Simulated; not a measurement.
# Pd10Sr, r2SCAN: a self-consistent calculation at fixed positions

Program: an electronic-structure code (development build), plane waves with its own PAW datasets. The cell is a crystal's, with a point defect. It was generated, and needn't be a real material.

## Input

Lengths are in Å, energies in eV and positions fractional. Keys for the starting density, mixing and convergence are left out.

```yaml
crystal:
  lattice:
    - [2.747415, 4.830446, -0.034299]
    - [-2.790154, 4.822807, 4.498874]
    - [2.792984, -4.889069, 4.570941]
  atoms:
    - { symbol: Pd, position: [0.350585, 0.657195, 0.325401] }
    - { symbol: Pd, position: [0.318872, 0.16953, 0.834002] }
    - { symbol: Pd, position: [0.666141, 0.836536, 0.175388] }
    - { symbol: Pd, position: [0.679803, 0.337574, 0.669068] }
    - { symbol: Pd, position: [0.497679, 0.513706, 0.999501] }
    - { symbol: Pd, position: [0.508144, 0.008688, 0.50333] }
    - { symbol: Pd, position: [0.498917, 0.258201, 0.245904] }
    - { symbol: Pd, position: [0.504935, 0.741558, 0.755037] }
    - { symbol: Pd, position: [0.012188, 0.499738, 0.994466] }
    - { symbol: Pd, position: [0.990408, 0.006549, 0.501697] }
    - { symbol: Sr, position: [0.988228, 0.001251, 0.994114] }
kpoints:
  mp_grid: { grid: [4, 3, 3], shift: [0.0, 0.0, 0.5] }
magnetization:
  spin_polarized: false
scf:
  occupations: { method: fermi_dirac, width: 0.1304 }
  lower_state_search: "off"
hamiltonian:
  pseudopotentials: { kind: paw }
  xc: r2scan
basis:
  ecutwfc: 500
```

## Result

- Free energy: -73411.1724 eV per cell, -6673.7429 eV per atom (its zero depends on the PAW datasets)
- Energy extrapolated to zero smearing: -73410.8269 eV per cell
- Valence electrons: 190
- k-points at the start of the run: 19
- Spin: not polarised

Electrons near each atom are the smooth valence density's integral over a sphere (radii in Å: Pd 1.40, Sr 1.40). The spheres may overlap, only waves up to 11 Å⁻¹ are summed, and the values aren't ionic charges.

| Atom | Electrons |
|---|---|
| Pd 1 | 17.13 |
| Pd 2 | 17.18 |
| Pd 3 | 17.17 |
| Pd 4 | 17.16 |
| Pd 5 | 17.22 |
| Pd 6 | 17.17 |
| Pd 7 | 17.20 |
| Pd 8 | 17.18 |
| Pd 9 | 17.23 |
| Pd 10 | 17.19 |
| Sr 11 | 7.98 |

Long-wave Fourier components of the smooth valence density, as its integral over the cell times exp(-iG·r), in electrons:

| h k l | d, Å | Re | Im |
|---|---|---|---|
| 0 0 1 | 6.636 | 9.20 | 0.71 |
| 0 1 0 | 6.585 | 5.19 | -0.85 |
| 1 1 -1 | 4.843 | -53.5 | -0.21 |
| 0 1 -1 | 4.827 | -53.6 | 2.45 |
| 1 0 0 | 4.789 | -52.2 | 1.99 |
| 1 0 -1 | 4.764 | 6.26 | -8.78 |
| 1 1 0 | 4.712 | 7.69 | -0.83 |
| 0 1 1 | 4.535 | -22.6 | 2.40 |
| 1 1 -2 | 3.417 | 2.27 | 4.82 |
| 1 2 -1 | 3.384 | 8.37 | 0.54 |
| 1 -1 0 | 3.365 | 8.90 | 6.11 |
| 1 0 1 | 3.360 | 4.81 | -0.45 |
| 1 0 -2 | 3.334 | 6.99 | -0.86 |
| 0 0 2 | 3.318 | 2.65 | 1.01 |

This state isn't known to be the ground state.
